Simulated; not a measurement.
# Ho2Cl2O4H4, PBE: a self-consistent calculation at fixed positions

Program: an electronic-structure code (development build), plane waves with its own PAW datasets. The cell is disordered. It was generated, and needn't be a real material.

## Input

Lengths are in Å, energies in eV and positions fractional. Keys for the starting density, mixing and convergence are left out.

```yaml
crystal:
  lattice:
    - [5.63698, 1.286247, -0.387361]
    - [-0.071941, 5.228024, -0.837558]
    - [0.375514, 0.123481, 5.455616]
  atoms:
    - { symbol: Ho, position: [0.166113, 0.183093, 0.615119] }
    - { symbol: Ho, position: [0.755834, 0.765541, 0.426] }
    - { symbol: Cl, position: [0.508253, 0.000836, 0.001044] }
    - { symbol: Cl, position: [0.679327, 0.542479, 0.892694] }
    - { symbol: O, position: [0.601772, 0.342413, 0.182617] }
    - { symbol: O, position: [0.105733, 0.548572, 0.055056] }
    - { symbol: H, position: [0.214344, 0.73193, 0.806489] }
    - { symbol: H, position: [0.966436, 0.640988, 0.810698] }
    - { symbol: O, position: [0.86448, 0.114487, 0.996527] }
    - { symbol: O, position: [0.594156, 0.318045, 0.520838] }
    - { symbol: H, position: [0.190208, 0.735187, 0.291189] }
    - { symbol: H, position: [0.646575, 0.193392, 0.779799] }
kpoints:
  mp_grid: { grid: [3, 4, 4], shift: [0.5, 0.0, 0.0] }
magnetization:
  spin_polarized: false
scf:
  occupations: { method: fermi_dirac }
  lower_state_search: "off"
hamiltonian:
  pseudopotentials: { kind: paw }
  xc: pbe
basis:
  ecutwfc: 420
```

## Result

- Free energy: -27112.6418 eV per cell, -2259.3868 eV per atom (its zero depends on the PAW datasets)
- Energy extrapolated to zero smearing: -27111.8805 eV per cell
- Valence electrons: 84
- k-points at the start of the run: 26
- Spin: not polarised

Electrons near each atom are the smooth valence density's integral over a sphere (radii in Å: Ho 1.40, Cl 1.28, O 0.95, H 0.66). The spheres may overlap, only waves up to 11 Å⁻¹ are summed, and the values aren't ionic charges.

| Atom | Electrons |
|---|---|
| Ho 1 | 18.76 |
| Ho 2 | 18.78 |
| Cl 3 | 6.22 |
| Cl 4 | 6.25 |
| O 5 | 5.35 |
| O 6 | 5.37 |
| H 7 | 0.45 |
| H 8 | 0.51 |
| O 9 | 5.35 |
| O 10 | 5.41 |
| H 11 | 0.49 |
| H 12 | 0.48 |

Long-wave Fourier components of the smooth valence density, as its integral over the cell times exp(-iG·r), in electrons:

| h k l | d, Å | Re | Im |
|---|---|---|---|
| 1 0 0 | 5.654 | 1.47 | 14.0 |
| 0 0 1 | 5.415 | -11.0 | 2.80 |
| 0 1 0 | 5.118 | 2.22 | -6.88 |
| 1 1 0 | 4.291 | -17.0 | -4.43 |
| 0 1 -1 | 4.013 | -18.4 | -5.78 |
| 1 0 1 | 3.983 | 11.2 | 4.64 |
| 1 0 -1 | 3.843 | -16.5 | -6.77 |
| 1 1 -1 | 3.523 | 2.71 | 8.25 |
| 0 1 1 | 3.483 | 7.87 | 3.21 |
| 1 -1 0 | 3.438 | 20.3 | -4.45 |
| 1 1 1 | 3.224 | 27.7 | 5.54 |
| 1 -1 1 | 3.068 | -29.1 | 9.81 |
| 2 0 0 | 2.827 | -15.7 | -21.8 |
| 1 -1 -1 | 2.761 | -24.3 | -0.17 |

This state isn't known to be the ground state.
